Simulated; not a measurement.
# Br4Rb4F16Cl, a composed functional: a self-consistent calculation at fixed positions

Program: an electronic-structure code (development build), plane waves with its own PAW datasets. The cell is a crystal's, with a point defect. It was generated, and needn't be a real material.

## Input

Lengths are in Å, energies in eV and positions fractional. Keys for the starting density, mixing and convergence are left out.

```yaml
crystal:
  lattice:
    - [-3.21501, 3.217759, 5.864298]
    - [6.420796, 0.00541, -0.00804]
    - [3.22583, 9.666545, -5.865641]
  atoms:
    - { symbol: Br, position: [0.252277, 0.007791, 0.247109] }
    - { symbol: Br, position: [0.750454, 0.003589, 0.749922] }
    - { symbol: Br, position: [0.993341, 0.49971, 0.996921] }
    - { symbol: Br, position: [0.506583, 0.501826, 0.500641] }
    - { symbol: Rb, position: [0.378797, 0.255202, 0.872931] }
    - { symbol: Rb, position: [0.872965, 0.251185, 0.372721] }
    - { symbol: Rb, position: [0.126028, 0.747433, 0.622772] }
    - { symbol: Rb, position: [0.619575, 0.751224, 0.124301] }
    - { symbol: F, position: [0.494639, 0.266498, 0.265157] }
    - { symbol: F, position: [0.992198, 0.25686, 0.76573] }
    - { symbol: F, position: [0.254438, 0.470805, 0.017169] }
    - { symbol: F, position: [0.75173, 0.47002, 0.515027] }
    - { symbol: F, position: [0.341183, 0.960459, 0.116512] }
    - { symbol: F, position: [0.848819, 0.961916, 0.617446] }
    - { symbol: F, position: [0.107152, 0.762208, 0.867685] }
    - { symbol: F, position: [0.597142, 0.765591, 0.37013] }
    - { symbol: F, position: [0.240878, 0.534711, 0.4829] }
    - { symbol: F, position: [0.744473, 0.527905, 0.984363] }
    - { symbol: F, position: [0.994658, 0.733737, 0.230404] }
    - { symbol: F, position: [0.5041, 0.732132, 0.733889] }
    - { symbol: F, position: [0.403752, 0.244923, 0.63113] }
    - { symbol: F, position: [0.903428, 0.232125, 0.132733] }
    - { symbol: F, position: [0.152079, 0.034296, 0.382617] }
    - { symbol: F, position: [0.655826, 0.035387, 0.879881] }
    - { symbol: Cl, position: [0.659372, 0.777477, 0.611412] }
kpoints:
  mp_grid: { grid: [3, 3, 2], shift: [0.5, 0.0, 0.5] }
magnetization:
  spin_polarized: false
scf:
  occupations: { method: methfessel_paxton, width: 0.1542 }
  lower_state_search: "off"
hamiltonian:
  pseudopotentials: { kind: paw }
  xc: { exchange: { rpbe: 0.71, b88: 0.29 }, correlation: lda }
basis:
  ecutwfc: 420
```

## Result

- Free energy: -38791.0959 eV per cell, -1551.6438 eV per atom (its zero depends on the PAW datasets)
- Energy extrapolated to zero smearing: -38791.0887 eV per cell
- Valence electrons: 183
- k-points at the start of the run: 9
- Spin: not polarised

Electrons near each atom are the smooth valence density's integral over a sphere (radii in Å: Br 1.40, Rb 1.40, F 0.96, Cl 1.28). The spheres may overlap, only waves up to 11 Å⁻¹ are summed, and the values aren't ionic charges.

| Atom | Electrons |
|---|---|
| Br 1 | 6.48 |
| Br 2 | 6.95 |
| Br 3 | 6.40 |
| Br 4 | 6.71 |
| Rb 5 | 7.47 |
| Rb 6 | 7.47 |
| Rb 7 | 7.47 |
| Rb 8 | 7.47 |
| F 9 | 6.70 |
| F 10 | 6.73 |
| F 11 | 6.66 |
| F 12 | 6.70 |
| F 13 | 6.69 |
| F 14 | 7.18 |
| F 15 | 6.69 |
| F 16 | 6.71 |
| F 17 | 6.67 |
| F 18 | 6.68 |
| F 19 | 6.67 |
| F 20 | 6.82 |
| F 21 | 6.71 |
| F 22 | 6.68 |
| F 23 | 6.68 |
| F 24 | 6.72 |
| Cl 25 | 8.24 |

Long-wave Fourier components of the smooth valence density, as the integral over the cell of the density times exp(-iG·r), in electrons:

| h k l | d, Å | Re | Im |
|---|---|---|---|
| 0 0 1 | 11.292 | -4.96 | 4.29 |
| 1 0 0 | 6.681 | -3.63 | 5.45 |
| 1 0 -1 | 5.861 | 10.3 | -1.46 |
| 0 0 2 | 5.646 | 1.05 | -5.69 |
| 1 0 1 | 5.645 | -2.02 | -6.29 |
| 1 -1 -1 | 5.637 | 0.15 | -4.95 |
| 0 1 0 | 5.625 | 0.00 | 5.71 |
| 0 1 1 | 5.582 | -3.83 | -4.10 |
| 1 -1 0 | 5.581 | 4.35 | 4.10 |
| 1 -1 -2 | 4.637 | -3.08 | 4.51 |
| 0 1 -1 | 4.623 | 2.95 | -4.38 |
| 0 1 2 | 4.551 | -23.2 | 1.46 |
| 1 -1 1 | 4.544 | -33.3 | -0.25 |
| 1 0 -2 | 4.406 | -4.03 | -2.19 |

This state isn't known to be the ground state.
